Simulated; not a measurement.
# Br2Pt4, r2SCAN: a self-consistent calculation at fixed positions

Program: an electronic-structure code (development build), plane waves with its own PAW datasets. The cell is a known structure type with other elements put in, then strained and with its atoms displaced. It was generated, and needn't be a real material.

## Input

Lengths are in Å, energies in eV and positions fractional. Keys for the starting density, mixing and convergence are left out.

```yaml
crystal:
  lattice:
    - [-0.049715, 3.857851, 3.843233]
    - [3.729892, 0.170527, 3.622992]
    - [3.865351, 3.773069, 0.035068]
  atoms:
    - { symbol: Br, position: [0.980452, 0.005681, 0.969639] }
    - { symbol: Br, position: [0.282458, 0.252049, 0.228467] }
    - { symbol: Pt, position: [0.632872, 0.62904, 0.635549] }
    - { symbol: Pt, position: [0.172876, 0.639994, 0.598489] }
    - { symbol: Pt, position: [0.608866, 0.608742, 0.11069] }
    - { symbol: Pt, position: [0.631635, 0.122226, 0.632332] }
kpoints:
  mp_grid: { grid: [4, 4, 4], shift: [0.5, 0.5, 0.0] }
magnetization:
  spin_polarized: false
scf:
  occupations: { method: fermi_dirac }
  lower_state_search: "off"
hamiltonian:
  pseudopotentials: { kind: paw }
  xc: r2scan
total_charge: 2
basis:
  ecutwfc: 500
```

## Result

- Free energy: -55759.3875 eV per cell, -9293.2313 eV per atom (its zero depends on the PAW datasets)
- Energy extrapolated to zero smearing: -55759.2707 eV per cell
- Valence electrons: 84
- k-points at the start of the run: 32
- Spin: not polarised

Electrons near each atom are the smooth valence density's integral over a sphere (radii in Å: Br 1.40, Pt 1.40). The spheres may overlap, only waves up to 11 Å⁻¹ are summed, and the values aren't ionic charges.

| Atom | Electrons |
|---|---|
| Br 1 | 5.74 |
| Br 2 | 5.76 |
| Pt 3 | 16.86 |
| Pt 4 | 16.76 |
| Pt 5 | 16.89 |
| Pt 6 | 16.94 |

Long-wave Fourier components of the smooth valence density, as its integral over the cell times exp(-iG·r), in electrons:

| h k l | d, Å | Re | Im |
|---|---|---|---|
| 1 0 0 | 4.473 | -19.7 | 13.3 |
| 1 1 1 | 4.395 | -13.1 | -14.8 |
| 0 0 1 | 4.334 | -14.2 | 16.3 |
| 0 1 0 | 4.132 | -14.5 | 14.9 |
| 0 1 1 | 3.818 | -2.36 | 0.00 |
| 1 0 1 | 3.723 | -3.48 | 1.15 |
| 1 1 0 | 3.706 | 6.89 | 0.45 |
| 1 0 -1 | 2.729 | 5.30 | 3.73 |
| 2 1 1 | 2.722 | 4.92 | 9.81 |
| 1 1 2 | 2.700 | 4.93 | -2.21 |
| 1 -1 0 | 2.632 | 4.22 | 2.29 |
| 1 2 1 | 2.595 | 2.90 | 2.97 |
| 0 1 -1 | 2.540 | 3.47 | -3.32 |
| 0 1 2 | 2.324 | 9.47 | 15.3 |

This state isn't known to be the ground state.
